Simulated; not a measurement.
# KZn4Pt3, r2SCAN: a self-consistent calculation at fixed positions

Program: an electronic-structure code (development build), plane waves with its own PAW datasets. The cell is a known structure type with other elements put in, at an estimated volume. It was generated, and needn't be a real material.

## Input

Lengths are in Å, energies in eV and positions fractional. Keys for the starting density, mixing and convergence are left out.

```yaml
crystal:
  lattice:
    - [3.94251, 0.0, 0.0]
    - [-1.971255, 3.414315, 0.0]
    - [0.0, -2.276207, 11.104861]
  atoms:
    - { symbol: K, position: [0.5, 0.0, 0.5] }
    - { symbol: Zn, position: [0.30324, 0.60648, 0.90972] }
    - { symbol: Zn, position: [0.69676, 0.39352, 0.09028] }
    - { symbol: Zn, position: [0.08656, 0.17312, 0.25968] }
    - { symbol: Zn, position: [0.91344, 0.82688, 0.74032] }
    - { symbol: Pt, position: [0.23407, 0.46814, 0.70221] }
    - { symbol: Pt, position: [0.76593, 0.53186, 0.29779] }
    - { symbol: Pt, position: [0.0, 0.0, 0.0] }
kpoints:
  mp_grid: { grid: [5, 5, 2], shift: [0.0, 0.5, 0.5] }
magnetization:
  spin_polarized: false
scf:
  occupations: { method: fermi_dirac }
  lower_state_search: "off"
hamiltonian:
  pseudopotentials: { kind: paw }
  xc: r2scan
basis:
  ecutwfc: 500
```

## Result

- Free energy: -52456.1015 eV per cell, -6557.0127 eV per atom (its zero depends on the PAW datasets)
- Energy extrapolated to zero smearing: -52456.0644 eV per cell
- Valence electrons: 111
- k-points at the start of the run: 15
- Spin: not polarised

Electrons near each atom are the smooth valence density's integral over a sphere (radii in Å: K 1.40, Zn 1.40, Pt 1.40). The spheres may overlap, only waves up to 11 Å⁻¹ are summed, and the values aren't ionic charges.

| Atom | Electrons |
|---|---|
| K 1 | 7.93 |
| Zn 2 | 11.67 |
| Zn 3 | 11.67 |
| Zn 4 | 11.82 |
| Zn 5 | 11.82 |
| Pt 6 | 17.29 |
| Pt 7 | 17.29 |
| Pt 8 | 17.24 |

Long-wave Fourier components of the smooth valence density, as its integral over the cell times exp(-iG·r), in electrons:

| h k l | d, Å | Re | Im |
|---|---|---|---|
| 0 0 1 | 11.105 | 16.8 | 0.00 |
| 0 0 2 | 5.552 | -15.0 | 0.00 |
| 0 0 3 | 3.702 | 28.1 | 0.00 |
| 0 1 -1 | 3.397 | 18.3 | 0.00 |
| 1 0 0 | 3.397 | 18.3 | 0.00 |
| 1 -1 0 | 3.397 | 18.3 | 0.00 |
| 0 1 0 | 3.345 | -11.7 | 0.00 |
| 1 0 -1 | 3.345 | -11.7 | 0.00 |
| 1 -1 1 | 3.345 | -11.7 | 0.00 |
| 0 1 -2 | 3.159 | 31.9 | 0.00 |
| 1 0 1 | 3.159 | 31.8 | 0.00 |
| 1 -1 -1 | 3.159 | 31.8 | 0.00 |
| 0 1 1 | 3.039 | -15.9 | 0.00 |
| 1 0 -2 | 3.039 | -15.9 | 0.00 |

This state isn't known to be the ground state.
